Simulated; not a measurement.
# LiBa2OsO6, r2SCAN with spin-orbit coupling: a self-consistent calculation at fixed positions

Program: an electronic-structure code (development build), plane waves with its own PAW datasets. The cell is strained, with displaced atoms. It was generated, and needn't be a real material.

## Input

Lengths are in Å, energies in eV and positions fractional. Keys for the starting density, mixing and convergence are left out.

```yaml
crystal:
  lattice:
    - [-0.023111, 4.136147, 4.102494]
    - [4.023816, 0.047538, 4.031845]
    - [4.05408, 4.095762, 0.017274]
  atoms:
    - { symbol: Li, position: [0.505951, 0.498051, 0.517346] }
    - { symbol: Ba, position: [0.263205, 0.242298, 0.236787] }
    - { symbol: Ba, position: [0.74961, 0.727595, 0.761402] }
    - { symbol: Os, position: [0.008826, 0.972539, 0.013483] }
    - { symbol: O, position: [0.770628, 0.219846, 0.226342] }
    - { symbol: O, position: [0.229128, 0.780362, 0.260144] }
    - { symbol: O, position: [0.210531, 0.767497, 0.768121] }
    - { symbol: O, position: [0.776703, 0.265084, 0.758377] }
    - { symbol: O, position: [0.230428, 0.218061, 0.7832] }
    - { symbol: O, position: [0.779122, 0.732804, 0.263737] }
kpoints:
  mp_grid: { grid: [4, 4, 4], shift: [0.5, 0.5, 0.0] }
magnetization:
  noncollinear: true
  spin_orbit: true
scf:
  occupations: { method: fermi_dirac }
hamiltonian:
  pseudopotentials: { kind: paw_fr }
  xc: r2scan
basis:
  ecutwfc: 500
```

## Result

- Free energy: -26897.8239 eV per cell, -2689.7824 eV per atom (its zero depends on the PAW datasets)
- Energy extrapolated to zero smearing: -26897.7447 eV per cell
- Valence electrons: 75
- k-points at the start of the run: 32
- Spin: spinor wavefunctions, with every site's spin moment under 0.01 μB

Electrons near each atom are the smooth valence density's integral over a sphere (radii in Å: Li 1.40, Ba 1.40, Os 1.40, O 0.95). The spheres may overlap, only waves up to 11 Å⁻¹ are summed, and the values aren't ionic charges.

| Atom | Electrons |
|---|---|
| Li 1 | 3.05 |
| Ba 2 | 7.38 |
| Ba 3 | 7.39 |
| Os 4 | 15.98 |
| O 5 | 5.74 |
| O 6 | 5.70 |
| O 7 | 5.75 |
| O 8 | 5.68 |
| O 9 | 5.72 |
| O 10 | 5.71 |

Long-wave Fourier components of the smooth valence density, as the integral over the cell of the density times exp(-iG·r), in electrons:

| h k l | d, Å | Re | Im |
|---|---|---|---|
| 1 0 0 | 4.748 | 14.6 | -0.45 |
| 1 1 1 | 4.711 | 13.4 | 0.53 |
| 0 0 1 | 4.686 | 12.6 | -0.81 |
| 0 1 0 | 4.639 | 11.5 | 1.95 |
| 1 0 1 | 4.091 | 12.7 | -1.76 |
| 1 1 0 | 4.058 | 13.1 | -1.24 |
| 0 1 1 | 4.050 | 13.4 | -2.88 |
| 2 1 1 | 2.913 | 8.55 | 3.64 |
| 1 0 -1 | 2.886 | 8.32 | -0.93 |
| 1 1 2 | 2.881 | 8.21 | -0.71 |
| 1 -1 0 | 2.876 | 7.96 | -5.68 |
| 0 1 -1 | 2.850 | 7.67 | 1.23 |
| 1 2 1 | 2.848 | 7.34 | -3.13 |
| 2 0 1 | 2.479 | 6.77 | -1.02 |

A later search on this cell and these settings reached a state 3.0 meV per atom lower, so the state above isn't the ground state.
